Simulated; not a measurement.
# Ni2P2O7, r2SCAN: a self-consistent calculation at fixed positions

Program: an electronic-structure code (development build), plane waves with its own PAW datasets. The cell is a known structure type with other elements put in, at an estimated volume. It was generated, and needn't be a real material.

## Input

Lengths are in Å, energies in eV and positions fractional. Keys for the starting density, mixing and convergence are left out.

```yaml
crystal:
  lattice:
    - [-4.519111, 0.0, 0.0]
    - [-0.722888, -4.258393, 3.236669]
    - [-0.722888, 4.258393, 3.236669]
  atoms:
    - { symbol: Ni, position: [0.5, 0.3074, 0.6926] }
    - { symbol: Ni, position: [0.5, 0.6926, 0.3074] }
    - { symbol: P, position: [0.088, 0.213, 0.213] }
    - { symbol: P, position: [0.912, 0.787, 0.787] }
    - { symbol: O, position: [0.786, 0.369, 0.369] }
    - { symbol: O, position: [0.214, 0.631, 0.631] }
    - { symbol: O, position: [0.272, 0.077, 0.373] }
    - { symbol: O, position: [0.728, 0.627, 0.923] }
    - { symbol: O, position: [0.728, 0.923, 0.627] }
    - { symbol: O, position: [0.272, 0.373, 0.077] }
    - { symbol: O, position: [0.0, 0.0, 0.0] }
kpoints:
  mp_grid: { grid: [4, 4, 4], shift: [0.0, 0.5, 0.5] }
magnetization:
  spin_polarized: false
scf:
  occupations: { method: fermi_dirac, width: 0.0165 }
  lower_state_search: "off"
hamiltonian:
  pseudopotentials: { kind: paw }
  xc: r2scan
basis:
  ecutwfc: 500
```

## Result

- Free energy: -17188.4717 eV per cell, -1562.5883 eV per atom (its zero depends on the PAW datasets)
- Energy extrapolated to zero smearing: -17188.4648 eV per cell
- Valence electrons: 88
- k-points at the start of the run: 22
- Spin: not polarised

Electrons near each atom are the smooth valence density's integral over a sphere (radii in Å: Ni 1.38, P 1.39, O 0.95). The spheres may overlap, only waves up to 11 Å⁻¹ are summed, and the values aren't ionic charges.

| Atom | Electrons |
|---|---|
| Ni 1 | 17.10 |
| Ni 2 | 17.10 |
| P 3 | 9.88 |
| P 4 | 9.88 |
| O 5 | 5.92 |
| O 6 | 5.92 |
| O 7 | 5.90 |
| O 8 | 5.90 |
| O 9 | 5.90 |
| O 10 | 5.90 |
| O 11 | 6.15 |

Long-wave Fourier components of the smooth valence density, as its integral over the cell times exp(-iG·r), in electrons:

| h k l | d, Å | Re | Im |
|---|---|---|---|
| 0 0 1 | 5.154 | -9.79 | 0.00 |
| 0 1 0 | 5.154 | -9.79 | 0.00 |
| 1 0 0 | 4.410 | -21.4 | 0.00 |
| 0 1 -1 | 4.258 | -7.97 | 0.00 |
| 1 0 1 | 3.681 | 7.50 | 0.00 |
| 1 1 0 | 3.681 | 7.50 | 0.00 |
| 0 1 1 | 3.237 | 10.7 | 0.00 |
| 1 0 -1 | 3.096 | 18.9 | 0.00 |
| 1 -1 0 | 3.096 | 18.9 | 0.00 |
| 1 1 -1 | 3.063 | 30.2 | 0.00 |
| 1 -1 1 | 3.063 | 30.2 | 0.00 |
| 1 1 1 | 2.932 | -36.8 | 0.00 |
| 0 1 -2 | 2.600 | 18.8 | 0.00 |
| 0 2 -1 | 2.600 | 18.8 | 0.00 |

This state isn't known to be the ground state.
